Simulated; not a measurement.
# Ag2Be4Li3Br3, r2SCAN: a self-consistent calculation at fixed positions

Program: an electronic-structure code (development build), plane waves with its own PAW datasets. The cell is a stack of two films. It was generated, and needn't be a real material.

## Input

Lengths are in Å, energies in eV and positions fractional. Keys for the starting density, mixing and convergence are left out.

```yaml
crystal:
  lattice:
    - [4.225206, -0.004642, -0.086761]
    - [2.116623, -3.671072, -0.032779]
    - [-0.2686, -0.037899, 12.825866]
  atoms:
    - { symbol: Ag, position: [0.723575, 0.679207, 0.049889] }
    - { symbol: Ag, position: [0.03204, 0.055087, 0.148219] }
    - { symbol: Be, position: [0.447855, 0.58029, 0.251802] }
    - { symbol: Be, position: [0.510087, 0.090449, 0.260451] }
    - { symbol: Be, position: [0.390749, 0.41213, 0.099984] }
    - { symbol: Be, position: [0.04703, 0.516498, 0.264198] }
    - { symbol: Li, position: [0.419002, 0.138503, 0.493238] }
    - { symbol: Li, position: [0.710203, 0.589567, 0.73455] }
    - { symbol: Li, position: [0.106565, 0.827882, 0.935924] }
    - { symbol: Br, position: [0.755738, 0.576504, 0.40506] }
    - { symbol: Br, position: [0.092823, 0.778745, 0.620692] }
    - { symbol: Br, position: [0.460985, 0.184467, 0.836702] }
kpoints:
  mp_grid: { grid: [5, 5, 2], shift: [0.5, 0.0, 0.5] }
magnetization:
  spin_polarized: false
scf:
  occupations: { method: fermi_dirac, width: 0.1142 }
  lower_state_search: "off"
hamiltonian:
  pseudopotentials: { kind: paw }
  xc: r2scan
basis:
  ecutwfc: 500
```

## Result

- Free energy: -24578.9938 eV per cell, -2048.2495 eV per atom (its zero depends on the PAW datasets)
- Energy extrapolated to zero smearing: -24578.9452 eV per cell
- Valence electrons: 76
- k-points at the start of the run: 25
- Spin: not polarised

Electrons near each atom are the smooth valence density's integral over a sphere (radii in Å: Ag 1.40, Be 1.31, Li 1.40, Br 1.40). The spheres may overlap, only waves up to 11 Å⁻¹ are summed, and the values aren't ionic charges.

| Atom | Electrons |
|---|---|
| Ag 1 | 18.23 |
| Ag 2 | 18.41 |
| Be 3 | 2.43 |
| Be 4 | 2.15 |
| Be 5 | 2.02 |
| Be 6 | 2.39 |
| Li 7 | 2.58 |
| Li 8 | 2.53 |
| Li 9 | 2.71 |
| Br 10 | 6.25 |
| Br 11 | 6.15 |
| Br 12 | 6.15 |

Long-wave Fourier components of the smooth valence density, as its integral over the cell times exp(-iG·r), in electrons:

| h k l | d, Å | Re | Im |
|---|---|---|---|
| 0 0 1 | 12.818 | 22.5 | -16.9 |
| 0 0 2 | 6.409 | 6.39 | -21.4 |
| 0 0 3 | 4.272 | -6.44 | -16.2 |
| 0 1 0 | 3.669 | 5.02 | 11.0 |
| 1 1 0 | 3.663 | -1.99 | -11.7 |
| 1 0 0 | 3.656 | 9.06 | 10.4 |
| 1 1 -1 | 3.554 | 10.3 | -4.44 |
| 1 0 -1 | 3.552 | 0.47 | 18.8 |
| 0 1 1 | 3.533 | 3.68 | 0.90 |
| 0 1 -1 | 3.522 | 4.97 | 11.2 |
| 1 1 1 | 3.492 | -13.1 | -13.7 |
| 1 0 1 | 3.480 | 8.23 | -1.10 |
| 1 0 -2 | 3.230 | -5.33 | 24.9 |
| 1 1 -2 | 3.227 | -2.10 | 5.28 |

This state isn't known to be the ground state.
